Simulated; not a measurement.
# Tl2HgSnF4, B3LYP: a self-consistent calculation at fixed positions

Program: an electronic-structure code (development build), plane waves with its own PAW datasets. The cell is a known structure type with other elements put in, at an estimated volume. It was generated, and needn't be a real material.

## Input

Lengths are in Å, energies in eV and positions fractional. Keys for the starting density, mixing and convergence are left out.

```yaml
crystal:
  lattice:
    - [-3.623009, 3.623009, 3.087993]
    - [3.623009, -3.623009, 3.087993]
    - [3.623009, 3.623009, -3.087993]
  atoms:
    - { symbol: Tl, position: [0.5, 0.0, 0.5] }
    - { symbol: Tl, position: [0.0, 0.5, 0.5] }
    - { symbol: Hg, position: [0.5, 0.5, 0.0] }
    - { symbol: Sn, position: [0.0, 0.0, 0.0] }
    - { symbol: F, position: [0.42321, 0.42321, 0.36514] }
    - { symbol: F, position: [0.57679, 0.94193, 0.0] }
    - { symbol: F, position: [0.05807, 0.05807, 0.63486] }
    - { symbol: F, position: [0.94193, 0.57679, 0.0] }
kpoints:
  mp_grid: { grid: [2, 2, 2], shift: [0, 0, 0] }
magnetization:
  spin_polarized: false
scf:
  occupations: { method: methfessel_paxton, width: 0.1058 }
hamiltonian:
  pseudopotentials: { kind: paw }
  xc: b3lyp
basis:
  ecutwfc: 420
```

## Result

The hybrid ran on the mesh above. Its free energy and density were then corrected to a 4×4×4 mesh, by adding the change that a BLYP run showed between the two meshes.

- Free energy: -46028.5396 eV per cell, -5753.5674 eV per atom (its zero depends on the PAW datasets)
- Valence electrons: 88
- k-points at the start of the run: 4
- Spin: not polarised

Electrons near each atom are the smooth valence density's integral over a sphere (radii in Å: Tl 1.40, Hg 1.40, Sn 1.40, F 0.96). The spheres may overlap, only waves up to 11 Å⁻¹ are summed, and the values aren't ionic charges.

| Atom | Electrons |
|---|---|
| Tl 1 | 11.13 |
| Tl 2 | 11.13 |
| Hg 3 | 18.57 |
| Sn 4 | 11.91 |
| F 5 | 6.68 |
| F 6 | 6.68 |
| F 7 | 6.68 |
| F 8 | 6.68 |

Long-wave Fourier components of the smooth valence density, as its integral over the cell times exp(-iG·r), in electrons:

| h k l | d, Å | Re | Im |
|---|---|---|---|
| 0 0 1 | 5.124 | 12.1 | 0.00 |
| 1 -1 0 | 5.124 | 12.1 | 0.00 |
| 0 1 0 | 4.700 | -5.11 | 0.00 |
| 0 1 -1 | 4.700 | -5.11 | 0.00 |
| 1 0 0 | 4.700 | -5.11 | 0.00 |
| 1 0 -1 | 4.700 | -5.11 | 0.00 |
| 1 -1 -1 | 3.623 | 24.0 | 0.00 |
| 1 -1 1 | 3.623 | 24.0 | 0.00 |
| 1 1 -1 | 3.088 | 12.9 | 0.00 |
| 0 1 1 | 2.869 | -4.60 | 14.7 |
| 0 1 -2 | 2.869 | -4.60 | 14.7 |
| 1 0 1 | 2.869 | -4.60 | 14.7 |
| 1 0 -2 | 2.869 | -4.60 | 14.7 |
| 1 -2 0 | 2.869 | -4.60 | 14.7 |

This state isn't known to be the ground state.
